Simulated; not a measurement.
# Se3, a composed functional: a self-consistent calculation at fixed positions

Program: an electronic-structure code (development build), plane waves with its own PAW datasets. The cell is strained, with displaced atoms. It was generated, and needn't be a real material.

## Input

Lengths are in Å, energies in eV and positions fractional. Keys for the starting density, mixing and convergence are left out.

```yaml
crystal:
  lattice:
    - [2.274531, 3.894959, 0.004132]
    - [-2.170441, 3.834863, 0.007663]
    - [-0.004006, 0.007726, 4.987935]
  atoms:
    - { symbol: Se, position: [0.209441, 0.764643, 0.326818] }
    - { symbol: Se, position: [0.015647, 0.250001, 0.635442] }
    - { symbol: Se, position: [0.777392, 0.000719, 0.014] }
kpoints:
  mp_grid: { grid: [5, 5, 4], shift: [0.0, 0.0, 0.0] }
magnetization:
  spin_polarized: false
scf:
  occupations: { method: fermi_dirac }
  lower_state_search: "off"
hamiltonian:
  pseudopotentials: { kind: paw }
  xc: { exchange: slater, correlation: pbe }
basis:
  ecutwfc: 420
```

## Result

- Free energy: -16034.5715 eV per cell, -5344.8572 eV per atom (its zero depends on the PAW datasets)
- Energy extrapolated to zero smearing: -16034.5670 eV per cell
- Valence electrons: 48
- k-points at the start of the run: 51
- Spin: not polarised

Electrons near each atom are the smooth valence density's integral over a sphere (radii in Å: Se 1.40). The spheres may overlap, only waves up to 11 Å⁻¹ are summed, and the values aren't ionic charges.

| Atom | Electrons |
|---|---|
| Se 1 | 14.90 |
| Se 2 | 14.76 |
| Se 3 | 14.82 |

Long-wave Fourier components of the smooth valence density, as its integral over the cell times exp(-iG·r), in electrons:

| h k l | d, Å | Re | Im |
|---|---|---|---|
| 0 0 1 | 4.988 | -1.71 | -2.97 |
| 1 0 0 | 3.898 | 17.5 | -0.95 |
| 1 1 0 | 3.864 | 13.1 | 1.84 |
| 0 1 0 | 3.808 | 13.4 | -0.12 |
| 1 0 1 | 3.071 | -14.1 | 21.9 |
| 1 0 -1 | 3.071 | 0.97 | 10.7 |
| 1 1 1 | 3.059 | 8.27 | 6.46 |
| 1 1 -1 | 3.050 | -13.0 | 27.5 |
| 0 1 1 | 3.031 | 28.0 | 0.30 |
| 0 1 -1 | 3.022 | -7.32 | 3.93 |
| 0 0 2 | 2.494 | 2.71 | -3.28 |
| 2 1 0 | 2.255 | -6.36 | -13.3 |
| 1 -1 0 | 2.222 | -5.79 | 13.9 |
| 1 2 0 | 2.203 | -7.60 | 17.6 |

This state isn't known to be the ground state.
